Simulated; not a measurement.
# Cd2In4S8, r2SCAN: a self-consistent calculation at fixed positions

Program: an electronic-structure code (development build), plane waves with its own PAW datasets. The cell is a crystal's, with a point defect. It was generated, and needn't be a real material.

## Input

Lengths are in Å, energies in eV and positions fractional. Keys for the starting density, mixing and convergence are left out.

```yaml
crystal:
  lattice:
    - [0.033346, 5.418078, 5.502511]
    - [5.404774, -0.010113, 5.545971]
    - [5.31994, 5.376703, 0.074721]
  atoms:
    - { symbol: Cd, position: [0.002526, 0.997289, 0.00055] }
    - { symbol: Cd, position: [0.264939, 0.252221, 0.237612] }
    - { symbol: In, position: [0.624224, 0.619872, 0.634141] }
    - { symbol: S, position: [0.124094, 0.627858, 0.625649] }
    - { symbol: In, position: [0.61998, 0.629771, 0.122673] }
    - { symbol: In, position: [0.622351, 0.132008, 0.62308] }
    - { symbol: S, position: [0.394483, 0.383948, 0.380809] }
    - { symbol: S, position: [0.405727, 0.875528, 0.86571] }
    - { symbol: S, position: [0.383001, 0.381531, 0.84928] }
    - { symbol: S, position: [0.859682, 0.405478, 0.867607] }
    - { symbol: In, position: [0.84094, 0.387979, 0.386361] }
    - { symbol: S, position: [0.860322, 0.869882, 0.859963] }
    - { symbol: S, position: [0.388848, 0.84053, 0.391307] }
    - { symbol: S, position: [0.862327, 0.862594, 0.404526] }
kpoints:
  mp_grid: { grid: [3, 3, 3], shift: [0.0, 0.5, 0.5] }
magnetization:
  spin_polarized: false
scf:
  occupations: { method: fermi_dirac }
  lower_state_search: "off"
hamiltonian:
  pseudopotentials: { kind: paw }
  xc: r2scan
total_charge: -1
basis:
  ecutwfc: 500
```

## Result

- Free energy: -46223.3970 eV per cell, -3301.6712 eV per atom (its zero depends on the PAW datasets)
- Energy extrapolated to zero smearing: -46223.2657 eV per cell
- Valence electrons: 141
- k-points at the start of the run: 14
- Spin: not polarised

Electrons near each atom are the smooth valence density's integral over a sphere (radii in Å: Cd 1.40, In 1.40, S 1.32). The spheres may overlap, only waves up to 11 Å⁻¹ are summed, and the values aren't ionic charges.

| Atom | Electrons |
|---|---|
| Cd 1 | 18.74 |
| Cd 2 | 18.89 |
| In 3 | 11.60 |
| S 4 | 5.00 |
| In 5 | 11.60 |
| In 6 | 11.61 |
| S 7 | 5.35 |
| S 8 | 5.45 |
| S 9 | 5.40 |
| S 10 | 5.36 |
| In 11 | 11.80 |
| S 12 | 5.32 |
| S 13 | 5.33 |
| S 14 | 5.34 |

Long-wave Fourier components of the smooth valence density, as its integral over the cell times exp(-iG·r), in electrons:

| h k l | d, Å | Re | Im |
|---|---|---|---|
| 0 1 0 | 6.301 | -1.21 | -8.31 |
| 1 1 1 | 6.284 | -0.31 | 7.85 |
| 1 0 0 | 6.234 | -4.19 | 10.1 |
| 0 0 1 | 6.170 | 1.09 | -7.67 |
| 1 1 0 | 5.486 | 1.43 | -10.2 |
| 1 0 1 | 5.402 | 0.22 | -12.2 |
| 0 1 1 | 5.345 | 1.27 | 11.1 |
| 1 2 1 | 3.871 | 31.2 | -0.62 |
| 2 1 1 | 3.861 | 31.7 | -2.57 |
| 0 1 -1 | 3.838 | 31.0 | -0.54 |
| 1 -1 0 | 3.818 | 31.4 | -4.03 |
| 1 0 -1 | 3.787 | 31.0 | -4.32 |
| 1 1 2 | 3.781 | 30.9 | 0.01 |
| 2 2 1 | 3.318 | 22.2 | -17.5 |

This state isn't known to be the ground state.
